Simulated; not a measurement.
# AuCu3, PBE: a self-consistent calculation at fixed positions

Program: an electronic-structure code (development build), plane waves with its own PAW datasets. The cell is strained, with displaced atoms. It was generated, and needn't be a real material.

## Input

Lengths are in Å, energies in eV and positions fractional. Keys for the starting density, mixing and convergence are left out.

```yaml
crystal:
  lattice:
    - [3.625059, -0.059052, -0.006314]
    - [-0.059052, 3.862729, -0.105948]
    - [-0.006314, -0.105948, 3.686053]
  atoms:
    - { symbol: Au, position: [0.977598, 0.007235, 0.055416] }
    - { symbol: Cu, position: [0.003028, 0.503523, 0.516385] }
    - { symbol: Cu, position: [0.530847, 0.901679, 0.458284] }
    - { symbol: Cu, position: [0.567764, 0.522541, 0.03286] }
kpoints:
  mp_grid: { grid: [5, 5, 5], shift: [0.0, 0.0, 0.0] }
magnetization:
  spin_polarized: false
scf:
  occupations: { method: tetrahedron }
  lower_state_search: "off"
hamiltonian:
  pseudopotentials: { kind: paw }
  xc: pbe
basis:
  ecutwfc: 420
```

## Result

- Free energy: -33023.1161 eV per cell, -8255.7790 eV per atom (its zero depends on the PAW datasets)
- Valence electrons: 76
- k-points at the start of the run: 63
- Spin: not polarised

Electrons near each atom are the smooth valence density's integral over a sphere (radii in Å: Au 1.40, Cu 1.40). The spheres may overlap, only waves up to 11 Å⁻¹ are summed, and the values aren't ionic charges.

| Atom | Electrons |
|---|---|
| Au 1 | 18.19 |
| Cu 2 | 18.82 |
| Cu 3 | 19.23 |
| Cu 4 | 19.13 |

Long-wave Fourier components of the smooth valence density, as its integral over the cell times exp(-iG·r), in electrons:

| h k l | d, Å | Re | Im |
|---|---|---|---|
| 0 1 0 | 3.857 | -4.83 | 11.3 |
| 0 0 1 | 3.682 | -2.70 | -10.4 |
| 1 0 0 | 3.624 | -0.66 | 11.1 |
| 0 1 -1 | 2.741 | -2.86 | -1.44 |
| 1 -1 0 | 2.684 | 0.28 | 8.05 |
| 1 1 0 | 2.600 | -4.39 | -11.4 |
| 0 1 1 | 2.591 | 1.43 | -11.4 |
| 1 0 -1 | 2.589 | -5.64 | 0.59 |
| 1 0 1 | 2.576 | -0.98 | 8.48 |
| 1 -1 1 | 2.206 | 41.4 | -14.7 |
| 1 1 -1 | 2.166 | 42.4 | 1.84 |
| 1 -1 -1 | 2.133 | 36.1 | -6.17 |
| 1 1 1 | 2.084 | 36.3 | -4.32 |
| 0 2 0 | 1.928 | 31.8 | 6.23 |

This state isn't known to be the ground state.
